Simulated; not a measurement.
# Pd2PbDy, a composed functional: a self-consistent calculation at fixed positions

Program: an electronic-structure code (development build), plane waves with its own PAW datasets. The cell is a known structure type with other elements put in, at an estimated volume. It was generated, and needn't be a real material.

## Input

Lengths are in Å, energies in eV and positions fractional. Keys for the starting density, mixing and convergence are left out.

```yaml
crystal:
  lattice:
    - [0.0, 3.450444, 3.450444]
    - [3.450444, 0.0, 3.450444]
    - [3.450444, 3.450444, 0.0]
  atoms:
    - { symbol: Pd, position: [0.25, 0.25, 0.25] }
    - { symbol: Pd, position: [0.75, 0.75, 0.75] }
    - { symbol: Pb, position: [0.0, 0.0, 0.0] }
    - { symbol: Dy, position: [0.5, 0.5, 0.5] }
kpoints:
  mp_grid: { grid: [3, 3, 3], shift: [0, 0, 0] }
magnetization:
  spin_polarized: false
scf:
  occupations: { method: fermi_dirac, width: 0.0115 }
hamiltonian:
  pseudopotentials: { kind: paw }
  xc: { exchange: pbe, correlation: pbe, exx: { coeff: 0.157 } }
basis:
  ecutwfc: 420
```

## Result

The hybrid ran on the mesh above. Its free energy and density were then corrected to a 5×5×5 mesh, by adding the change that a PBE run showed between the two meshes.

- Free energy: -36456.7465 eV per cell, -9114.1866 eV per atom (its zero depends on the PAW datasets)
- Valence electrons: 70
- Spin: not polarised

Electrons near each atom are the smooth valence density's integral over a sphere (radii in Å: Pd 1.40, Pb 1.40, Dy 1.40). The spheres may overlap, only waves up to 11 Å⁻¹ are summed, and the values aren't ionic charges.

| Atom | Electrons |
|---|---|
| Pd 1 | 17.28 |
| Pd 2 | 17.28 |
| Pb 3 | 12.09 |
| Dy 4 | 17.91 |

Long-wave Fourier components of the smooth valence density, as its integral over the cell times exp(-iG·r), in electrons:

| h k l | d, Å | Re | Im |
|---|---|---|---|
| 0 0 1 | 3.984 | -5.42 | 0.00 |
| 0 1 0 | 3.984 | -5.42 | 0.00 |
| 1 0 0 | 3.984 | -5.42 | 0.00 |
| 1 1 1 | 3.984 | -5.42 | 0.00 |
| 0 1 1 | 3.450 | -3.44 | 0.00 |
| 1 0 1 | 3.450 | -3.41 | 0.00 |
| 1 1 0 | 3.450 | -3.44 | 0.00 |
| 0 1 -1 | 2.440 | 35.8 | 0.00 |
| 1 0 -1 | 2.440 | 35.7 | 0.00 |
| 1 1 2 | 2.440 | 35.8 | 0.00 |
| 1 2 1 | 2.440 | 35.7 | 0.00 |
| 1 -1 0 | 2.440 | 35.8 | 0.00 |
| 2 1 1 | 2.440 | 35.8 | 0.00 |
| 1 2 2 | 2.081 | -4.58 | 0.00 |

This state isn't known to be the ground state.
